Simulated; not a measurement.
# InSiTe3, r2SCAN: a self-consistent calculation at fixed positions

Program: an electronic-structure code (development build), plane waves with its own PAW datasets. The cell is strained, with displaced atoms. It was generated, and needn't be a real material.

## Input

Lengths are in Å, energies in eV and positions fractional. Keys for the starting density, mixing and convergence are left out.

```yaml
crystal:
  lattice:
    - [3.541108, 6.131932, 0.001989]
    - [-3.479786, 6.096527, 0.025674]
    - [-0.023883, 0.016105, 7.127157]
  atoms:
    - { symbol: In, position: [0.292711, 0.342682, 0.536046] }
    - { symbol: Si, position: [0.979082, 0.994856, 0.358449] }
    - { symbol: Te, position: [0.018048, 0.636421, 0.229504] }
    - { symbol: Te, position: [0.381746, 0.941518, 0.235502] }
    - { symbol: Te, position: [0.647376, 0.355803, 0.212259] }
kpoints:
  mp_grid: { grid: [3, 3, 3], shift: [0.0, 0.5, 0.0] }
magnetization:
  spin_polarized: false
scf:
  occupations: { method: fermi_dirac }
hamiltonian:
  pseudopotentials: { kind: paw }
  xc: r2scan
basis:
  ecutwfc: 500
```

## Result

- Free energy: -27232.9713 eV per cell, -5446.5943 eV per atom (its zero depends on the PAW datasets)
- Energy extrapolated to zero smearing: -27232.8787 eV per cell
- Valence electrons: 65
- k-points at the start of the run: 14
- Spin: not polarised

Electrons near each atom are the smooth valence density's integral over a sphere (radii in Å: In 1.40, Si 1.40, Te 1.40). The spheres may overlap, only waves up to 11 Å⁻¹ are summed, and the values aren't ionic charges.

| Atom | Electrons |
|---|---|
| In 1 | 11.26 |
| Si 2 | 2.93 |
| Te 3 | 14.03 |
| Te 4 | 13.91 |
| Te 5 | 13.94 |

Long-wave Fourier components of the smooth valence density, as the integral over the cell of the density times exp(-iG·r), in electrons:

| h k l | d, Å | Re | Im |
|---|---|---|---|
| 0 0 1 | 7.127 | -6.60 | -42.2 |
| 1 0 0 | 6.115 | -4.92 | -10.1 |
| 1 1 0 | 6.114 | -4.63 | 7.48 |
| 0 1 0 | 6.062 | -7.85 | -4.60 |
| 1 1 1 | 4.651 | 4.05 | -10.1 |
| 1 0 -1 | 4.649 | -1.98 | 8.76 |
| 0 1 1 | 4.636 | 8.44 | 8.34 |
| 1 0 1 | 4.633 | 2.58 | 12.3 |
| 1 1 -1 | 4.630 | 9.14 | -4.43 |
| 0 1 -1 | 4.599 | -3.97 | 6.26 |
| 0 0 2 | 3.563 | -22.9 | -11.7 |
| 2 1 0 | 3.541 | -5.03 | 32.5 |
| 1 -1 0 | 3.510 | -10.8 | -18.6 |
| 1 2 0 | 3.510 | -0.50 | -27.6 |

This state isn't known to be the ground state.
